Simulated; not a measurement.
# Ba5Mn2Sb4S2, r2SCAN: a self-consistent calculation at fixed positions

Program: an electronic-structure code (development build), plane waves with its own PAW datasets. The cell is a known structure type with other elements put in, at an estimated volume. It was generated, and needn't be a real material.

## Input

Lengths are in Å, energies in eV and positions fractional. Keys for the starting density, mixing and convergence are left out.

```yaml
crystal:
  lattice:
    - [0.0, 4.95349069, 0.0]
    - [8.6682821, -2.47674534, 0.0]
    - [-0.34693217, 2.47674534, -9.06272011]
  atoms:
    - { symbol: Ba, position: [0.02659, 0.3501, 0.29692] }
    - { symbol: Ba, position: [0.97341, 0.6499, 0.70308] }
    - { symbol: Ba, position: [0.2997, 0.94944, 0.35004] }
    - { symbol: Ba, position: [0.7003, 0.05056, 0.64996] }
    - { symbol: Ba, position: [0.0, 0.0, 0.0] }
    - { symbol: Mn, position: [0.26114, 0.39981, 0.87753] }
    - { symbol: Mn, position: [0.73886, 0.60019, 0.12247] }
    - { symbol: Sb, position: [0.36548, 0.72058, 0.98962] }
    - { symbol: Sb, position: [0.63452, 0.27942, 0.01038] }
    - { symbol: Sb, position: [0.39272, 0.35212, 0.56668] }
    - { symbol: Sb, position: [0.60728, 0.64788, 0.43332] }
    - { symbol: S, position: [0.1297, 0.9462, 0.6868] }
    - { symbol: S, position: [0.8703, 0.0538, 0.3132] }
kpoints:
  mp_grid: { grid: [4, 2, 2], shift: [0.5, 0.0, 0.5] }
magnetization:
  spin_polarized: false
scf:
  occupations: { method: fermi_dirac, width: 0.0433 }
  lower_state_search: "off"
hamiltonian:
  pseudopotentials: { kind: paw }
  xc: r2scan
basis:
  ecutwfc: 500
```

## Result

- Free energy: -65444.8887 eV per cell, -5034.2222 eV per atom (its zero depends on the PAW datasets)
- Energy extrapolated to zero smearing: -65444.8536 eV per cell
- Valence electrons: 152
- k-points at the start of the run: 8
- Spin: not polarised

Electrons near each atom are the smooth valence density's integral over a sphere (radii in Å: Ba 1.40, Mn 1.40, Sb 1.40, S 1.32). The spheres may overlap, only waves up to 11 Å⁻¹ are summed, and the values aren't ionic charges.

| Atom | Electrons |
|---|---|
| Ba 1 | 7.47 |
| Ba 2 | 7.47 |
| Ba 3 | 7.52 |
| Ba 4 | 7.52 |
| Ba 5 | 7.45 |
| Mn 6 | 13.96 |
| Mn 7 | 13.96 |
| Sb 8 | 13.12 |
| Sb 9 | 13.12 |
| Sb 10 | 13.15 |
| Sb 11 | 13.15 |
| S 12 | 5.71 |
| S 13 | 5.71 |

Long-wave Fourier components of the smooth valence density, as its integral over the cell times exp(-iG·r), in electrons:

| h k l | d, Å | Re | Im |
|---|---|---|---|
| 0 0 1 | 9.063 | 12.1 | 0.00 |
| 0 1 0 | 8.662 | -19.8 | 0.00 |
| 0 1 -1 | 6.385 | -15.5 | 0.00 |
| 0 1 1 | 6.146 | -1.24 | 0.00 |
| 1 0 0 | 4.618 | -15.4 | 0.00 |
| 1 -1 1 | 4.618 | -15.4 | 0.00 |
| 1 0 1 | 4.594 | 21.7 | 0.00 |
| 1 -1 0 | 4.594 | 21.7 | 0.00 |
| 0 0 2 | 4.531 | 25.8 | 0.00 |
| 0 2 0 | 4.331 | -2.45 | 0.00 |
| 0 1 -2 | 4.080 | -13.2 | 0.00 |
| 0 2 -1 | 3.967 | 3.57 | 0.00 |
| 0 1 2 | 3.954 | -9.49 | 0.00 |
| 0 2 1 | 3.851 | -24.4 | 0.00 |

This state isn't known to be the ground state.
